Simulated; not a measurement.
# Zr4Cu2, LDA: a self-consistent calculation at fixed positions

Program: an electronic-structure code (development build), plane waves with its own PAW datasets. The cell is a known structure type with other elements put in, at an estimated volume. It was generated, and needn't be a real material.

## Input

Lengths are in Å, energies in eV and positions fractional. Keys for the starting density, mixing and convergence are left out.

```yaml
crystal:
  lattice:
    - [-3.20654768, 3.20654768, 2.7802847]
    - [3.20654768, -3.20654768, 2.7802847]
    - [3.20654768, 3.20654768, -2.7802847]
  atoms:
    - { symbol: Zr, position: [0.6704, 0.1704, 0.8408] }
    - { symbol: Zr, position: [0.1704, 0.3296, 0.5] }
    - { symbol: Zr, position: [0.3296, 0.8296, 0.1592] }
    - { symbol: Zr, position: [0.8296, 0.6704, 0.5] }
    - { symbol: Cu, position: [0.25, 0.25, 0.0], spin: 1, spin_axis: [0.61603, -0.78252, 0.0904] }
    - { symbol: Cu, position: [0.75, 0.75, 0.0], spin: 1, spin_axis: [0.55383, -0.26355, -0.78982] }
kpoints:
  mp_grid: { grid: [4, 4, 4], shift: [0.0, 0.0, 0.0] }
magnetization:
  noncollinear: true
  spin_orbit: false
scf:
  occupations: { method: fermi_dirac }
hamiltonian:
  pseudopotentials: { kind: paw }
  xc: lda
basis:
  ecutwfc: 420
```

## Result

- Free energy: -29421.7698 eV per cell, -4903.6283 eV per atom (its zero depends on the PAW datasets)
- Energy extrapolated to zero smearing: -29421.6282 eV per cell
- Valence electrons: 86
- k-points at the start of the run: 13
- Spin: spinor wavefunctions, with every site's spin moment under 0.01 μB

Electrons near each atom are the smooth valence density's integral over a sphere (radii in Å: Zr 1.40, Cu 1.40). The spheres may overlap, only waves up to 11 Å⁻¹ are summed, and the values aren't ionic charges.

| Atom | Electrons |
|---|---|
| Zr 1 | 10.04 |
| Zr 2 | 10.04 |
| Zr 3 | 10.04 |
| Zr 4 | 10.04 |
| Cu 5 | 18.87 |
| Cu 6 | 18.87 |

Long-wave Fourier components of the smooth valence density, as the integral over the cell of the density times exp(-iG·r), in electrons:

| h k l | d, Å | Re | Im |
|---|---|---|---|
| 0 0 1 | 4.535 | 25.6 | 0.00 |
| 1 -1 0 | 4.535 | 25.6 | 0.00 |
| 1 -1 -1 | 3.207 | 16.2 | 0.00 |
| 1 -1 1 | 3.207 | 16.2 | 0.00 |
| 1 1 -1 | 2.780 | -6.70 | 0.00 |
| 0 1 1 | 2.549 | 14.0 | 0.00 |
| 0 1 -2 | 2.549 | -14.0 | 0.00 |
| 1 0 1 | 2.549 | -14.0 | 0.00 |
| 1 0 -2 | 2.549 | 14.0 | 0.00 |
| 1 -2 0 | 2.549 | -14.0 | 0.00 |
| 1 -2 1 | 2.549 | 14.0 | 0.00 |
| 2 -1 0 | 2.549 | 14.0 | 0.00 |
| 2 -1 -1 | 2.549 | -14.0 | 0.00 |
| 0 2 -1 | 2.370 | -29.4 | 0.00 |

This state isn't known to be the ground state.
